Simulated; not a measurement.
# Dy2S2, r2SCAN: a self-consistent calculation at fixed positions

Program: an electronic-structure code (development build), plane waves with its own PAW datasets. The cell is a known structure type with other elements put in, at an estimated volume. It was generated, and needn't be a real material.

## Input

Lengths are in Å, energies in eV and positions fractional. Keys for the starting density, mixing and convergence are left out.

```yaml
crystal:
  lattice:
    - [5.85014365, 2.92507183, 2.92507183]
    - [2.92507183, 5.85014365, 2.92507183]
    - [2.92507183, 2.92507183, 5.85014365]
  atoms:
    - { symbol: Dy, position: [0.0, 0.0, 0.0], spin: 4.0 }
    - { symbol: Dy, position: [0.5, 0.5, 0.5], spin: -4.0 }
    - { symbol: S, position: [0.25, 0.25, 0.25] }
    - { symbol: S, position: [0.75, 0.75, 0.75] }
kpoints:
  mp_grid: { grid: [5, 5, 5], shift: [0.0, 0.0, 0.0] }
magnetization:
  spin_polarized: true
scf:
  occupations: { method: fermi_dirac, width: 0.0823 }
hamiltonian:
  pseudopotentials: { kind: paw }
  xc: r2scan
basis:
  ecutwfc: 500
```

## Result

- Free energy: -23057.5051 eV per cell, -5764.3763 eV per atom (its zero depends on the PAW datasets)
- Energy extrapolated to zero smearing: -23057.4279 eV per cell
- Valence electrons: 52
- k-points at the start of the run: 63 (the crystal's symmetry wasn't imposed)
- Spin: collinear
- Total spin moment of the cell: about 0.0 μB

Electrons near each atom are the smooth valence density's integral over a sphere (radii in Å: Dy 1.40, S 1.32). The spheres may overlap, only waves up to 11 Å⁻¹ are summed, and the values aren't ionic charges. The spin moments are the program's own, from other spheres that don't overlap.

| Atom | Electrons | Spin moment, μB |
|---|---|---|
| Dy 1 | 17.79 | 4.39 |
| Dy 2 | 17.79 | -4.39 |
| S 3 | 5.41 | 0.00 |
| S 4 | 5.41 | 0.00 |

Long-wave Fourier components of the smooth valence density, as its integral over the cell times exp(-iG·r), in electrons:

| h k l | d, Å | Re | Im |
|---|---|---|---|
| 2 2 2 | 3.378 | 20.9 | 0.00 |
| 0 1 1 | 3.378 | 20.9 | 0.00 |
| 1 1 0 | 3.378 | 20.9 | 0.00 |
| 1 0 1 | 3.378 | 20.9 | 0.00 |
| 2 1 1 | 2.925 | 30.0 | 0.00 |
| 1 1 2 | 2.925 | 30.0 | 0.00 |
| 1 2 1 | 2.925 | 30.0 | 0.00 |
| 3 2 3 | 2.068 | 20.0 | 0.00 |
| 2 3 3 | 2.068 | 20.0 | 0.00 |
| 3 3 2 | 2.068 | 20.0 | 0.00 |
| 1 0 -1 | 2.068 | 20.0 | 0.00 |
| 1 -1 0 | 2.068 | 20.0 | 0.00 |
| 0 1 -1 | 2.068 | 20.0 | 0.00 |
| 3 3 4 | 1.764 | 14.1 | 0.00 |

This state isn't known to be the ground state. An open f shell has many self-consistent states, and a run often ends in a higher one.
